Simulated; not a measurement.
# O4K2F2S2, a composed functional: a self-consistent calculation at fixed positions

Program: an electronic-structure code (development build), plane waves with its own PAW datasets. The cell is strained, with displaced atoms. It was generated, and needn't be a real material.

## Input

Lengths are in Å, energies in eV and positions fractional. Keys for the starting density, mixing and convergence are left out.

```yaml
crystal:
  lattice:
    - [6.95181, 0.122489, 0.03289]
    - [0.099635, 5.273162, -0.053716]
    - [-1.395474, -0.067042, 4.399947]
  atoms:
    - { symbol: O, position: [0.689905, 0.034958, 0.327443] }
    - { symbol: O, position: [0.314682, 0.541316, 0.664014] }
    - { symbol: O, position: [0.321696, 0.969945, 0.656821] }
    - { symbol: O, position: [0.67865, 0.468293, 0.336031] }
    - { symbol: K, position: [0.276917, 0.247477, 0.125439] }
    - { symbol: K, position: [0.710345, 0.757391, 0.859471] }
    - { symbol: F, position: [0.877805, 0.254801, 0.788463] }
    - { symbol: F, position: [0.115871, 0.754604, 0.212243] }
    - { symbol: S, position: [0.830969, 0.253842, 0.420944] }
    - { symbol: S, position: [0.166322, 0.75006, 0.584091] }
kpoints:
  mp_grid: { grid: [3, 4, 4], shift: [0.5, 0.0, 0.0] }
magnetization:
  spin_polarized: false
scf:
  occupations: { method: fermi_dirac }
  lower_state_search: "off"
hamiltonian:
  pseudopotentials: { kind: paw }
  xc: { exchange: { rpw86: 0.78, pbe: 0.22 }, correlation: pbesol }
basis:
  ecutwfc: 420
```

## Result

- Free energy: -8865.6619 eV per cell, -886.5662 eV per atom (its zero depends on the PAW datasets)
- Energy extrapolated to zero smearing: -8865.6619 eV per cell
- Valence electrons: 68
- k-points at the start of the run: 26
- Spin: not polarised

Electrons near each atom are the smooth valence density's integral over a sphere (radii in Å: O 0.95, K 1.40, F 0.96, S 1.32). The spheres may overlap, only waves up to 11 Å⁻¹ are summed, and the values aren't ionic charges.

| Atom | Electrons |
|---|---|
| O 1 | 5.87 |
| O 2 | 5.93 |
| O 3 | 5.79 |
| O 4 | 5.88 |
| K 5 | 7.85 |
| K 6 | 7.85 |
| F 7 | 6.80 |
| F 8 | 6.79 |
| S 9 | 7.99 |
| S 10 | 7.85 |

Long-wave Fourier components of the smooth valence density, as its integral over the cell times exp(-iG·r), in electrons:

| h k l | d, Å | Re | Im |
|---|---|---|---|
| 1 0 0 | 6.634 | 1.89 | 0.18 |
| 0 1 0 | 5.270 | 0.45 | 0.15 |
| 0 0 1 | 4.406 | -5.72 | 0.23 |
| 1 0 -1 | 4.307 | -0.62 | 0.43 |
| 1 1 0 | 4.186 | 5.90 | -0.40 |
| 1 -1 0 | 4.070 | -5.89 | 0.35 |
| 0 1 -1 | 3.414 | 3.91 | -0.22 |
| 1 1 -1 | 3.399 | -21.4 | 0.94 |
| 0 1 1 | 3.347 | -3.21 | -0.82 |
| 2 0 0 | 3.317 | -24.5 | -0.60 |
| 1 -1 -1 | 3.274 | 21.0 | 1.10 |
| 1 0 1 | 3.252 | 3.93 | -0.60 |
| 2 0 -1 | 3.135 | 19.1 | -0.58 |
| 2 1 0 | 2.845 | 14.8 | 1.03 |

This state isn't known to be the ground state.
